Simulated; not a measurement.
# GdSnPt2, a composed functional: a self-consistent calculation at fixed positions

Program: an electronic-structure code (development build), plane waves with its own PAW datasets. The cell is a known structure type with other elements put in, at an estimated volume. It was generated, and needn't be a real material.

## Input

Lengths are in Å, energies in eV and positions fractional. Keys for the starting density, mixing and convergence are left out.

```yaml
crystal:
  lattice:
    - [0.0, 3.47201, 3.47201]
    - [3.47201, 0.0, 3.47201]
    - [3.47201, 3.47201, 0.0]
  atoms:
    - { symbol: Gd, position: [0.0, 0.0, 0.0] }
    - { symbol: Sn, position: [0.5, 0.5, 0.5] }
    - { symbol: Pt, position: [0.25, 0.25, 0.25] }
    - { symbol: Pt, position: [0.75, 0.75, 0.75] }
kpoints:
  mp_grid: { grid: [3, 3, 3], shift: [0, 0, 0] }
magnetization:
  spin_polarized: false
scf:
  occupations: { method: fermi_dirac }
hamiltonian:
  pseudopotentials: { kind: paw }
  xc:
    exchange: hjs_pbesol
    correlation: pbesol
    exx: { coeff: 0.213, omega: 0.176 }
basis:
  ecutwfc: 420
```

## Result

The hybrid ran on the mesh above. Its free energy and density were then corrected to a 5×5×5 mesh, by adding the change that a PBEsol run showed between the two meshes.

- Free energy: -40049.9023 eV per cell, -10012.4756 eV per atom (its zero depends on the PAW datasets)
- Valence electrons: 68
- Spin: not polarised

Electrons near each atom are the smooth valence density's integral over a sphere (radii in Å: Gd 1.40, Sn 1.40, Pt 1.40). The spheres may overlap, only waves up to 11 Å⁻¹ are summed, and the values aren't ionic charges.

| Atom | Electrons |
|---|---|
| Gd 1 | 15.95 |
| Sn 2 | 12.14 |
| Pt 3 | 16.94 |
| Pt 4 | 16.94 |

Long-wave Fourier components of the smooth valence density, as the integral over the cell of the density times exp(-iG·r), in electrons:

| h k l | d, Å | Re | Im |
|---|---|---|---|
| 0 1 0 | 4.009 | 2.97 | 0.00 |
| 1 0 0 | 4.009 | 2.97 | 0.00 |
| 0 0 1 | 4.009 | 2.97 | 0.00 |
| 1 1 1 | 4.009 | 2.97 | 0.00 |
| 0 1 1 | 3.472 | -3.72 | 0.00 |
| 1 0 1 | 3.472 | -3.72 | 0.00 |
| 1 1 0 | 3.472 | -3.72 | 0.00 |
| 1 -1 0 | 2.455 | 32.8 | 0.00 |
| 0 1 -1 | 2.455 | 32.8 | 0.00 |
| 1 0 -1 | 2.455 | 32.8 | 0.00 |
| 1 2 1 | 2.455 | 32.8 | 0.00 |
| 2 1 1 | 2.455 | 32.8 | 0.00 |
| 1 1 2 | 2.455 | 32.8 | 0.00 |
| 0 2 1 | 2.094 | 1.58 | 0.00 |

This state isn't known to be the ground state. Spin polarisation was switched off, and a magnetic state may lie much lower.
